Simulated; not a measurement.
# KAs4Be6Br, PBE with spin-orbit coupling: a self-consistent calculation at fixed positions

Program: an electronic-structure code (development build), plane waves with its own PAW datasets. The cell is a known structure type with other elements put in, at an estimated volume. It was generated, and needn't be a real material.

## Input

Lengths are in Å, energies in eV and positions fractional. Keys for the starting density, mixing and convergence are left out.

```yaml
crystal:
  lattice:
    - [5.317466, 0.0, 0.0]
    - [-2.658733, 4.605065, 0.0]
    - [0.0, 0.0, 9.058]
  atoms:
    - { symbol: K, position: [0.0, 0.0, 0.5] }
    - { symbol: As, position: [0.33333, 0.66667, 0.20796] }
    - { symbol: As, position: [0.66666, 0.33333, 0.20796] }
    - { symbol: As, position: [0.33333, 0.66667, 0.79204] }
    - { symbol: As, position: [0.66667, 0.33334, 0.79204] }
    - { symbol: Be, position: [0.5, 0.0, 0.3171] }
    - { symbol: Be, position: [0.5, 0.5, 0.3171] }
    - { symbol: Be, position: [0.0, 0.5, 0.3171] }
    - { symbol: Be, position: [0.0, 0.5, 0.6829] }
    - { symbol: Be, position: [0.5, 0.5, 0.6829] }
    - { symbol: Be, position: [0.5, 0.0, 0.6829] }
    - { symbol: Br, position: [0.0, 0.0, 0.0] }
kpoints:
  mp_grid: { grid: [4, 4, 2], shift: [0.0, 0.0, 0.5] }
magnetization:
  noncollinear: true
  spin_orbit: true
scf:
  occupations: { method: cold, width: 0.0426 }
hamiltonian:
  pseudopotentials: { kind: paw_fr }
  xc: pbe
basis:
  ecutwfc: 420
```

## Result

- Free energy: -24287.7593 eV per cell, -2023.9799 eV per atom (its zero depends on the PAW datasets)
- Energy extrapolated to zero smearing: -24287.7562 eV per cell
- Valence electrons: 88
- k-points at the start of the run: 4
- Spin: spinor wavefunctions, with every site's spin moment under 0.01 μB

Electrons near each atom are the smooth valence density's integral over a sphere (radii in Å: K 1.40, As 1.40, Be 1.31, Br 1.40). The spheres may overlap, only waves up to 11 Å⁻¹ are summed, and the values aren't ionic charges.

| Atom | Electrons |
|---|---|
| K 1 | 7.88 |
| As 2 | 14.76 |
| As 3 | 14.76 |
| As 4 | 14.76 |
| As 5 | 14.76 |
| Be 6 | 3.05 |
| Be 7 | 3.05 |
| Be 8 | 3.05 |
| Be 9 | 3.05 |
| Be 10 | 3.05 |
| Be 11 | 3.05 |
| Br 12 | 6.00 |

Long-wave Fourier components of the smooth valence density, as its integral over the cell times exp(-iG·r), in electrons:

| h k l | d, Å | Re | Im |
|---|---|---|---|
| 0 0 1 | 9.058 | 8.97 | 0.00 |
| 1 0 0 | 4.605 | -15.7 | 0.00 |
| 1 -1 0 | 4.605 | -15.7 | 0.00 |
| 0 1 0 | 4.605 | -15.7 | 0.00 |
| 0 0 2 | 4.529 | -36.6 | 0.00 |
| 1 0 1 | 4.105 | -7.07 | 0.00 |
| 1 0 -1 | 4.105 | -7.07 | 0.00 |
| 1 -1 1 | 4.105 | -7.07 | 0.00 |
| 1 -1 -1 | 4.105 | -7.07 | 0.00 |
| 0 1 1 | 4.105 | -7.07 | 0.00 |
| 0 1 -1 | 4.105 | -7.07 | 0.00 |
| 1 0 2 | 3.229 | 28.1 | 0.00 |
| 1 0 -2 | 3.229 | 28.1 | 0.00 |
| 1 -1 2 | 3.229 | 28.1 | 0.00 |

This state isn't known to be the ground state.
